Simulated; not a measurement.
# CuO6SeSr2, r2SCAN +U: a self-consistent calculation at fixed positions

Program: an electronic-structure code (development build), plane waves with its own PAW datasets. The cell is a known structure type with other elements put in, at an estimated volume. It was generated, and needn't be a real material.

## Input

Lengths are in Å, energies in eV and positions fractional. Keys for the starting density, mixing and convergence are left out.

```yaml
crystal:
  lattice:
    - [0.0, 5.364562, 0.0]
    - [5.364562, 0.0, 0.0]
    - [2.682281, 2.682281, -4.146804]
  atoms:
    - { symbol: Cu, position: [0.0, 0.0, 0.0] }
    - { symbol: O, position: [0.244, 0.263, 0.0] }
    - { symbol: O, position: [0.263, 0.756, 0.0] }
    - { symbol: O, position: [0.756, 0.737, 0.0] }
    - { symbol: O, position: [0.737, 0.244, 0.0] }
    - { symbol: Se, position: [0.5, 0.5, 0.0] }
    - { symbol: O, position: [0.281, 0.281, 0.438] }
    - { symbol: O, position: [0.719, 0.719, 0.562] }
    - { symbol: Sr, position: [0.75, 0.25, 0.5] }
    - { symbol: Sr, position: [0.25, 0.75, 0.5] }
kpoints:
  mp_grid: { grid: [4, 4, 4], shift: [0.0, 0.0, 0.5] }
magnetization:
  spin_polarized: true
scf:
  occupations: { method: gaussian, width: 0.195 }
hamiltonian:
  pseudopotentials: { kind: paw }
  xc: r2scan
  hubbard:
    projectors: all-electron-ortho-atomic
    sites:
      - { species: Cu, l: d, u_eff: 2.65 }
      - { species: O, l: p, u_eff: 0.0 }
    v: [{ species: [Cu, O], l: [d, p], v: 0.22, r_cut: 2.309 }]
basis:
  ecutwfc: 500
```

## Result

- Free energy: -22632.7096 eV per cell, -2263.2710 eV per atom (its zero depends on the PAW datasets)
- Energy extrapolated to zero smearing: -22632.7084 eV per cell
- Valence electrons: 91
- k-points at the start of the run: 32 (the crystal's symmetry wasn't imposed)
- Spin: collinear
- Total spin moment of the cell: about 1.0 μB

Electrons near each atom are the smooth valence density's integral over a sphere (radii in Å: Cu 1.40, O 0.95, Se 1.40, Sr 1.40). The spheres may overlap, only waves up to 11 Å⁻¹ are summed, and the values aren't ionic charges. The spin moments are the program's own, from other spheres that don't overlap.

| Atom | Electrons | Spin moment, μB |
|---|---|---|
| Cu 1 | 19.06 | 0.69 |
| O 2 | 5.75 | 0.04 |
| O 3 | 5.75 | 0.04 |
| O 4 | 5.75 | 0.04 |
| O 5 | 5.75 | 0.04 |
| Se 6 | 16.82 | 0.02 |
| O 7 | 5.73 | 0.05 |
| O 8 | 5.73 | 0.05 |
| Sr 9 | 7.99 | 0.00 |
| Sr 10 | 7.99 | 0.00 |

Long-wave Fourier components of the smooth valence density, as its integral over the cell times exp(-iG·r), in electrons:

| h k l | d, Å | Re | Im |
|---|---|---|---|
| 0 1 0 | 4.504 | 1.13 | 0.00 |
| 1 0 0 | 4.504 | 1.13 | 0.00 |
| 0 1 1 | 4.504 | 1.13 | 0.00 |
| 1 0 1 | 4.504 | 1.13 | 0.00 |
| 0 0 1 | 4.147 | 27.1 | 0.00 |
| 1 1 1 | 3.793 | 25.8 | 0.00 |
| 1 -1 0 | 3.793 | 25.8 | 0.00 |
| 1 1 0 | 2.799 | 24.4 | 0.00 |
| 1 1 2 | 2.799 | 24.4 | 0.00 |
| 1 -1 1 | 2.799 | 24.4 | 0.00 |
| 1 -1 -1 | 2.799 | 24.4 | 0.00 |
| 0 2 1 | 2.682 | 23.2 | 0.00 |
| 2 0 1 | 2.682 | 23.2 | 0.00 |
| 0 1 -1 | 2.457 | 7.78 | 0.00 |

This state isn't known to be the ground state.
